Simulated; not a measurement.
# Gd2B4Ru6, a composed functional: a self-consistent calculation at fixed positions

Program: an electronic-structure code (development build), plane waves with its own PAW datasets. The cell is strained, with displaced atoms. It was generated, and needn't be a real material.

## Input

Lengths are in Å, energies in eV and positions fractional. Keys for the starting density, mixing and convergence are left out.

```yaml
crystal:
  lattice:
    - [5.40646, 0.027212, 0.056579]
    - [-2.679663, 4.668016, -0.02514]
    - [0.062296, 0.004004, 6.264682]
  atoms:
    - { symbol: Gd, position: [0.008073, 0.004479, 0.015656] }
    - { symbol: Gd, position: [0.014081, 0.039667, 0.493706] }
    - { symbol: B, position: [0.364384, 0.659758, 0.994798] }
    - { symbol: B, position: [0.282363, 0.574474, 0.485319] }
    - { symbol: B, position: [0.657618, 0.298729, 0.971965] }
    - { symbol: B, position: [0.635222, 0.318357, 0.48364] }
    - { symbol: Ru, position: [0.533424, 0.044161, 0.26206] }
    - { symbol: Ru, position: [0.557392, 0.994499, 0.773607] }
    - { symbol: Ru, position: [0.467465, 0.516921, 0.242817] }
    - { symbol: Ru, position: [0.517981, 0.477384, 0.738596] }
    - { symbol: Ru, position: [0.979992, 0.501045, 0.196756] }
    - { symbol: Ru, position: [0.01317, 0.508263, 0.756793] }
kpoints:
  mp_grid: { grid: [4, 4, 3], shift: [0.0, 0.0, 0.0] }
magnetization:
  spin_polarized: false
scf:
  occupations: { method: fermi_dirac, width: 0.0109 }
  lower_state_search: "off"
hamiltonian:
  pseudopotentials: { kind: paw }
  xc: { exchange: { slater: 0.3, rpbe: 0.7 }, correlation: pbe }
basis:
  ecutwfc: 420
```

## Result

- Free energy: -54112.8094 eV per cell, -4509.4008 eV per atom (its zero depends on the PAW datasets)
- Energy extrapolated to zero smearing: -54112.7902 eV per cell
- Valence electrons: 144
- k-points at the start of the run: 26
- Spin: not polarised

Electrons near each atom are the smooth valence density's integral over a sphere (radii in Å: Gd 1.40, B 1.15, Ru 1.40). The spheres may overlap, only waves up to 11 Å⁻¹ are summed, and the values aren't ionic charges.

| Atom | Electrons |
|---|---|
| Gd 1 | 16.02 |
| Gd 2 | 16.02 |
| B 3 | 3.32 |
| B 4 | 3.16 |
| B 5 | 3.53 |
| B 6 | 3.26 |
| Ru 7 | 15.61 |
| Ru 8 | 15.61 |
| Ru 9 | 15.79 |
| Ru 10 | 15.61 |
| Ru 11 | 15.54 |
| Ru 12 | 15.49 |

Long-wave Fourier components of the smooth valence density, as its integral over the cell times exp(-iG·r), in electrons:

| h k l | d, Å | Re | Im |
|---|---|---|---|
| 0 0 1 | 6.264 | 5.82 | -1.46 |
| 1 0 0 | 4.702 | -0.91 | 4.34 |
| 0 1 0 | 4.681 | -3.03 | -7.96 |
| 1 -1 0 | 4.661 | -1.14 | 5.94 |
| 1 0 1 | 3.794 | -0.15 | 1.03 |
| 1 -1 1 | 3.770 | -5.87 | -2.85 |
| 0 1 1 | 3.752 | -3.11 | 2.12 |
| 0 1 -1 | 3.748 | -0.69 | 5.71 |
| 1 0 -1 | 3.728 | 6.43 | 2.36 |
| 1 -1 -1 | 3.709 | -5.30 | 0.03 |
| 0 0 2 | 3.132 | -29.9 | -3.28 |
| 1 1 0 | 2.715 | 6.51 | 5.71 |
| 2 -1 0 | 2.703 | 5.49 | -9.79 |
| 1 -2 0 | 2.691 | 7.31 | 3.99 |

This state isn't known to be the ground state.
